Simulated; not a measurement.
# Sb4Yb2Mg4Ru, r2SCAN: a self-consistent calculation at fixed positions

Program: an electronic-structure code (development build), plane waves with its own PAW datasets. The cell is a crystal's, with a point defect. It was generated, and needn't be a real material.

## Input

Lengths are in Å, energies in eV and positions fractional. Keys for the starting density, mixing and convergence are left out.

```yaml
crystal:
  lattice:
    - [7.367943, 4.330942, 0.002007]
    - [-2.346041, 4.140521, -0.026216]
    - [4.879875, 0.059336, 7.694787]
  atoms:
    - { symbol: Sb, position: [0.207709, 0.138357, 0.257087] }
    - { symbol: Sb, position: [0.721184, 0.638026, 0.23422] }
    - { symbol: Sb, position: [0.293039, 0.397931, 0.757881] }
    - { symbol: Sb, position: [0.789545, 0.873732, 0.751735] }
    - { symbol: Yb, position: [0.005865, 0.985527, 0.003948] }
    - { symbol: Yb, position: [0.496144, 0.496118, 0.002704] }
    - { symbol: Mg, position: [0.018516, 0.321569, 0.649131] }
    - { symbol: Mg, position: [0.510252, 0.811102, 0.635743] }
    - { symbol: Mg, position: [0.486727, 0.174137, 0.368077] }
    - { symbol: Mg, position: [0.982211, 0.688475, 0.364832] }
    - { symbol: Ru, position: [0.289489, 0.638513, 0.393134] }
kpoints:
  mp_grid: { grid: [3, 4, 3], shift: [0.0, 0.5, 0.0] }
magnetization:
  spin_polarized: false
scf:
  occupations: { method: gaussian, width: 0.0424 }
  lower_state_search: "off"
hamiltonian:
  pseudopotentials: { kind: paw }
  xc: r2scan
basis:
  ecutwfc: 500
```

## Result

- Free energy: -67209.7624 eV per cell, -6109.9784 eV per atom (its zero depends on the PAW datasets)
- Energy extrapolated to zero smearing: -67209.7557 eV per cell
- Valence electrons: 164
- k-points at the start of the run: 18
- Spin: not polarised

Electrons near each atom are the smooth valence density's integral over a sphere (radii in Å: Sb 1.40, Yb 1.40, Mg 1.40, Ru 1.40). The spheres may overlap, only waves up to 11 Å⁻¹ are summed, and the values aren't ionic charges.

| Atom | Electrons |
|---|---|
| Sb 1 | 13.20 |
| Sb 2 | 13.19 |
| Sb 3 | 13.22 |
| Sb 4 | 13.19 |
| Yb 5 | 21.93 |
| Yb 6 | 21.93 |
| Mg 7 | 8.78 |
| Mg 8 | 8.76 |
| Mg 9 | 8.91 |
| Mg 10 | 8.86 |
| Ru 11 | 15.02 |

Long-wave Fourier components of the smooth valence density, as its integral over the cell times exp(-iG·r), in electrons:

| h k l | d, Å | Re | Im |
|---|---|---|---|
| 0 0 1 | 7.680 | 10.6 | -9.43 |
| 1 0 1 | 7.470 | -5.18 | 12.3 |
| 1 0 0 | 7.466 | -2.88 | -15.5 |
| 0 1 -1 | 4.559 | -0.76 | -8.86 |
| 0 1 0 | 4.531 | -9.39 | 13.0 |
| 1 0 2 | 4.393 | 12.3 | -6.56 |
| 1 0 -1 | 4.391 | 9.58 | 8.66 |
| 2 0 1 | 4.273 | 12.8 | 1.94 |
| 1 1 0 | 4.186 | 10.2 | 9.53 |
| 1 -1 1 | 4.129 | 11.8 | -7.30 |
| 0 0 2 | 3.840 | -7.78 | 10.4 |
| 2 0 2 | 3.735 | 54.4 | -11.5 |
| 2 0 0 | 3.733 | 19.6 | 6.77 |
| 1 1 -1 | 3.690 | 49.3 | 1.59 |

This state isn't known to be the ground state.
